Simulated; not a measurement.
# Ge4Nd2Si4, PBE: a self-consistent calculation at fixed positions

Program: an electronic-structure code (development build), plane waves with its own PAW datasets. The cell is a known structure type with other elements put in, at an estimated volume. It was generated, and needn't be a real material.

## Input

Lengths are in Å, energies in eV and positions fractional. Keys for the starting density, mixing and convergence are left out.

```yaml
crystal:
  lattice:
    - [4.23529852, 4.23529852, 0.0]
    - [6.35294778, 2.11764926, -5.0535055]
    - [2.11764926, 6.35294778, -5.0535055]
  atoms:
    - { symbol: Ge, position: [0.25, 0.0, 0.5] }
    - { symbol: Ge, position: [0.75, 0.5, 0.0] }
    - { symbol: Ge, position: [0.25, 0.5, 0.0] }
    - { symbol: Ge, position: [0.75, 0.0, 0.5] }
    - { symbol: Nd, position: [0.0, 0.0, 0.0], spin: 3.0 }
    - { symbol: Nd, position: [0.5, 0.5, 0.5], spin: 3.0 }
    - { symbol: Si, position: [0.242, 0.129, 0.129] }
    - { symbol: Si, position: [0.742, 0.629, 0.629] }
    - { symbol: Si, position: [0.258, 0.371, 0.371] }
    - { symbol: Si, position: [0.758, 0.871, 0.871] }
kpoints:
  mp_grid: { grid: [5, 4, 4], shift: [0.0, 0.0, 0.0] }
magnetization:
  spin_polarized: true
scf:
  occupations: { method: fermi_dirac }
hamiltonian:
  pseudopotentials: { kind: paw }
  xc: pbe
basis:
  ecutwfc: 420
```

## Result

- Free energy: -34385.4812 eV per cell, -3438.5481 eV per atom (its zero depends on the PAW datasets)
- Energy extrapolated to zero smearing: -34385.3116 eV per cell
- Valence electrons: 100
- k-points at the start of the run: 42 (the crystal's symmetry wasn't imposed)
- Spin: collinear
- Total spin moment of the cell: about 7.3 μB

Electrons near each atom are the smooth valence density's integral over a sphere (radii in Å: Ge 1.40, Nd 1.40, Si 1.40). The spheres may overlap, only waves up to 11 Å⁻¹ are summed, and the values aren't ionic charges. The spin moments are the program's own, from other spheres that don't overlap.

| Atom | Electrons | Spin moment, μB |
|---|---|---|
| Ge 1 | 13.32 | 0.00 |
| Ge 2 | 13.33 | 0.00 |
| Ge 3 | 13.33 | 0.00 |
| Ge 4 | 13.32 | 0.00 |
| Nd 5 | 11.59 | 3.42 |
| Nd 6 | 11.59 | 3.42 |
| Si 7 | 3.61 | 0.00 |
| Si 8 | 3.61 | 0.00 |
| Si 9 | 3.61 | 0.00 |
| Si 10 | 3.61 | 0.00 |

Long-wave Fourier components of the smooth valence density, as its integral over the cell times exp(-iG·r), in electrons:

| h k l | d, Å | Re | Im |
|---|---|---|---|
| 0 1 1 | 5.053 | -27.9 | 0.00 |
| 1 0 1 | 3.906 | 12.1 | 0.00 |
| 1 1 2 | 3.906 | 12.1 | 0.00 |
| 1 1 0 | 3.906 | 12.1 | 0.00 |
| 1 2 1 | 3.906 | 12.1 | 0.00 |
| 0 1 -1 | 2.995 | -21.2 | 0.00 |
| 2 2 2 | 2.995 | -21.2 | 0.00 |
| 1 0 -1 | 2.637 | 13.1 | 0.00 |
| 1 2 3 | 2.637 | 13.1 | 0.00 |
| 1 3 2 | 2.637 | 13.1 | 0.00 |
| 1 -1 0 | 2.637 | 13.1 | 0.00 |
| 0 0 2 | 2.576 | 45.7 | 0.00 |
| 0 2 0 | 2.576 | 45.7 | 0.00 |
| 2 3 3 | 2.576 | 45.7 | 0.00 |

This state isn't known to be the ground state. An open f shell has many self-consistent states, and a run often ends in a higher one.
